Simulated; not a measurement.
# TeRb2Cl6, r2SCAN: a self-consistent calculation at fixed positions

Program: an electronic-structure code (development build), plane waves with its own PAW datasets. The cell is a known structure type with other elements put in, at an estimated volume. It was generated, and needn't be a real material.

## Input

Lengths are in Å, energies in eV and positions fractional. Keys for the starting density, mixing and convergence are left out.

```yaml
crystal:
  lattice:
    - [0.0, 5.035709, 5.035709]
    - [5.035709, 0.0, 5.035709]
    - [5.035709, 5.035709, 0.0]
  atoms:
    - { symbol: Te, position: [0.0, 0.0, 0.0] }
    - { symbol: Rb, position: [0.25, 0.25, 0.25] }
    - { symbol: Rb, position: [0.75, 0.75, 0.75] }
    - { symbol: Cl, position: [0.76, 0.24, 0.24] }
    - { symbol: Cl, position: [0.24, 0.76, 0.24] }
    - { symbol: Cl, position: [0.24, 0.76, 0.76] }
    - { symbol: Cl, position: [0.76, 0.24, 0.76] }
    - { symbol: Cl, position: [0.24, 0.24, 0.76] }
    - { symbol: Cl, position: [0.76, 0.76, 0.24] }
kpoints:
  mp_grid: { grid: [3, 3, 3], shift: [0.0, 0.0, 0.0] }
magnetization:
  spin_polarized: false
scf:
  occupations: { method: tetrahedron }
  lower_state_search: "off"
hamiltonian:
  pseudopotentials: { kind: paw }
  xc: r2scan
basis:
  ecutwfc: 500
```

## Result

- Free energy: -20064.6283 eV per cell, -2229.4031 eV per atom (its zero depends on the PAW datasets)
- Valence electrons: 76
- k-points at the start of the run: 4
- Spin: not polarised

Electrons near each atom are the smooth valence density's integral over a sphere (radii in Å: Te 1.40, Rb 1.40, Cl 1.28). The spheres may overlap, only waves up to 11 Å⁻¹ are summed, and the values aren't ionic charges.

| Atom | Electrons |
|---|---|
| Te 1 | 14.15 |
| Rb 2 | 7.44 |
| Rb 3 | 7.44 |
| Cl 4 | 6.27 |
| Cl 5 | 6.27 |
| Cl 6 | 6.27 |
| Cl 7 | 6.27 |
| Cl 8 | 6.27 |
| Cl 9 | 6.27 |

Long-wave Fourier components of the smooth valence density, as its integral over the cell times exp(-iG·r), in electrons:

| h k l | d, Å | Re | Im |
|---|---|---|---|
| 0 0 1 | 5.815 | 15.5 | 0.00 |
| 0 1 0 | 5.815 | 15.5 | 0.00 |
| 1 0 0 | 5.815 | 15.5 | 0.00 |
| 1 1 1 | 5.815 | 15.5 | 0.00 |
| 0 1 1 | 5.036 | 10.8 | 0.00 |
| 1 0 1 | 5.036 | 10.8 | 0.00 |
| 1 1 0 | 5.036 | 10.8 | 0.00 |
| 0 1 -1 | 3.561 | 11.9 | 0.00 |
| 1 0 -1 | 3.561 | 11.9 | 0.00 |
| 1 1 2 | 3.561 | 11.9 | 0.00 |
| 1 2 1 | 3.561 | 11.9 | 0.00 |
| 1 -1 0 | 3.561 | 11.9 | 0.00 |
| 2 1 1 | 3.561 | 11.9 | 0.00 |
| 0 1 2 | 3.037 | 8.84 | 0.00 |

This state isn't known to be the ground state.
